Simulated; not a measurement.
# Ge4Pd4, r2SCAN: a self-consistent calculation at fixed positions

Program: an electronic-structure code (development build), plane waves with its own PAW datasets. The cell is strained, with displaced atoms. It was generated, and needn't be a real material.

## Input

Lengths are in Å, energies in eV and positions fractional. Keys for the starting density, mixing and convergence are left out.

```yaml
crystal:
  lattice:
    - [5.870533, 0.021366, -0.018027]
    - [0.012863, 3.556073, 0.004142]
    - [-0.019514, 0.007447, 6.385498]
  atoms:
    - { symbol: Ge, position: [0.168998, 0.250185, 0.59593] }
    - { symbol: Ge, position: [0.325278, 0.74577, 0.068129] }
    - { symbol: Ge, position: [0.661723, 0.280232, 0.934739] }
    - { symbol: Ge, position: [0.803356, 0.779883, 0.4574] }
    - { symbol: Pd, position: [0.011872, 0.280489, 0.154939] }
    - { symbol: Pd, position: [0.509825, 0.718811, 0.686359] }
    - { symbol: Pd, position: [0.516551, 0.208131, 0.306883] }
    - { symbol: Pd, position: [0.977602, 0.754398, 0.80523] }
kpoints:
  mp_grid: { grid: [3, 5, 3], shift: [0.0, 0.5, 0.5] }
magnetization:
  spin_polarized: false
scf:
  occupations: { method: fermi_dirac, width: 0.014 }
  lower_state_search: "off"
hamiltonian:
  pseudopotentials: { kind: paw }
  xc: r2scan
basis:
  ecutwfc: 500
```

## Result

- Free energy: -45156.7100 eV per cell, -5644.5887 eV per atom (its zero depends on the PAW datasets)
- Energy extrapolated to zero smearing: -45156.7086 eV per cell
- Valence electrons: 128
- k-points at the start of the run: 23
- Spin: not polarised

Electrons near each atom are the smooth valence density's integral over a sphere (radii in Å: Ge 1.40, Pd 1.40). The spheres may overlap, only waves up to 11 Å⁻¹ are summed, and the values aren't ionic charges.

| Atom | Electrons |
|---|---|
| Ge 1 | 12.89 |
| Ge 2 | 13.01 |
| Ge 3 | 13.12 |
| Ge 4 | 13.15 |
| Pd 5 | 17.32 |
| Pd 6 | 17.57 |
| Pd 7 | 17.44 |
| Pd 8 | 17.59 |

Long-wave Fourier components of the smooth valence density, as its integral over the cell times exp(-iG·r), in electrons:

| h k l | d, Å | Re | Im |
|---|---|---|---|
| 0 0 1 | 6.385 | 3.15 | 5.17 |
| 1 0 0 | 5.870 | -2.12 | 4.07 |
| 1 0 -1 | 4.335 | 7.02 | -6.95 |
| 1 0 1 | 4.308 | 3.38 | 0.32 |
| 0 1 0 | 3.556 | -1.60 | 0.44 |
| 0 0 2 | 3.193 | -6.21 | -8.82 |
| 0 1 1 | 3.110 | -31.7 | -8.27 |
| 0 1 -1 | 3.104 | 21.5 | -0.20 |
| 1 1 0 | 3.051 | -3.80 | -0.29 |
| 1 -1 0 | 3.032 | 1.76 | 1.87 |
| 2 0 0 | 2.935 | 22.6 | -5.36 |
| 1 0 -2 | 2.812 | 27.6 | 7.97 |
| 1 0 2 | 2.797 | -24.2 | -3.28 |
| 1 1 -1 | 2.754 | 25.7 | -4.88 |

This state isn't known to be the ground state.
